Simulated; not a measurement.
# Ba3In2O6, a composed functional: a self-consistent calculation at fixed positions

Program: an electronic-structure code (development build), plane waves with its own PAW datasets. The cell is strained, with displaced atoms. It was generated, and needn't be a real material.

## Input

Lengths are in Å, energies in eV and positions fractional. Keys for the starting density, mixing and convergence are left out.

```yaml
crystal:
  lattice:
    - [0.063715, 4.086582, -0.015582]
    - [4.118067, 0.063715, 0.03123]
    - [2.010111, 2.115452, -10.606361]
  atoms:
    - { symbol: Ba, position: [0.47493, 0.513515, 0.000307] }
    - { symbol: In, position: [0.095667, 0.10144, 0.800085] }
    - { symbol: In, position: [0.911352, 0.876398, 0.20871] }
    - { symbol: O, position: [0.204087, 0.204632, 0.603897] }
    - { symbol: O, position: [0.787381, 0.804371, 0.401081] }
    - { symbol: Ba, position: [0.701439, 0.673873, 0.628201] }
    - { symbol: Ba, position: [0.32045, 0.293896, 0.367883] }
    - { symbol: O, position: [0.100518, 0.558874, 0.837547] }
    - { symbol: O, position: [0.591511, 0.093528, 0.828682] }
    - { symbol: O, position: [0.917634, 0.436943, 0.174884] }
    - { symbol: O, position: [0.411872, 0.904494, 0.178894] }
kpoints:
  mp_grid: { grid: [5, 5, 2], shift: [0.0, 0.5, 0.0] }
magnetization:
  spin_polarized: false
scf:
  occupations: { method: fermi_dirac }
  lower_state_search: "off"
hamiltonian:
  pseudopotentials: { kind: paw }
  xc: { exchange: { rpw86: 0.65, rpbe: 0.35 }, correlation: pbe }
basis:
  ecutwfc: 420
```

## Result

- Free energy: -32669.7724 eV per cell, -2969.9793 eV per atom (its zero depends on the PAW datasets)
- Energy extrapolated to zero smearing: -32669.7722 eV per cell
- Valence electrons: 92
- k-points at the start of the run: 26
- Spin: not polarised

Electrons near each atom are the smooth valence density's integral over a sphere (radii in Å: Ba 1.40, In 1.40, O 0.95). The spheres may overlap, only waves up to 11 Å⁻¹ are summed, and the values aren't ionic charges.

| Atom | Electrons |
|---|---|
| Ba 1 | 7.46 |
| In 2 | 11.96 |
| In 3 | 12.11 |
| O 4 | 5.65 |
| O 5 | 5.68 |
| Ba 6 | 7.44 |
| Ba 7 | 7.44 |
| O 8 | 5.72 |
| O 9 | 5.72 |
| O 10 | 5.75 |
| O 11 | 5.73 |

Long-wave Fourier components of the smooth valence density, as its integral over the cell times exp(-iG·r), in electrons:

| h k l | d, Å | Re | Im |
|---|---|---|---|
| 0 0 1 | 10.613 | 5.24 | -0.56 |
| 0 0 2 | 5.306 | -21.0 | 1.59 |
| 0 1 0 | 4.053 | 6.86 | 0.86 |
| 0 1 1 | 4.029 | 9.84 | 0.51 |
| 1 0 1 | 4.017 | 8.19 | -1.79 |
| 1 0 0 | 4.005 | 8.82 | -1.23 |
| 0 1 -1 | 3.582 | -13.9 | 0.47 |
| 1 0 2 | 3.550 | -10.5 | -0.58 |
| 0 0 3 | 3.538 | -18.0 | 3.03 |
| 0 1 2 | 3.534 | -7.90 | 1.81 |
| 1 0 -1 | 3.526 | -8.64 | -1.72 |
| 0 1 -2 | 2.978 | -16.4 | -1.81 |
| 1 0 3 | 2.955 | -14.2 | 1.72 |
| 1 1 1 | 2.946 | 15.8 | 1.67 |

This state isn't known to be the ground state.
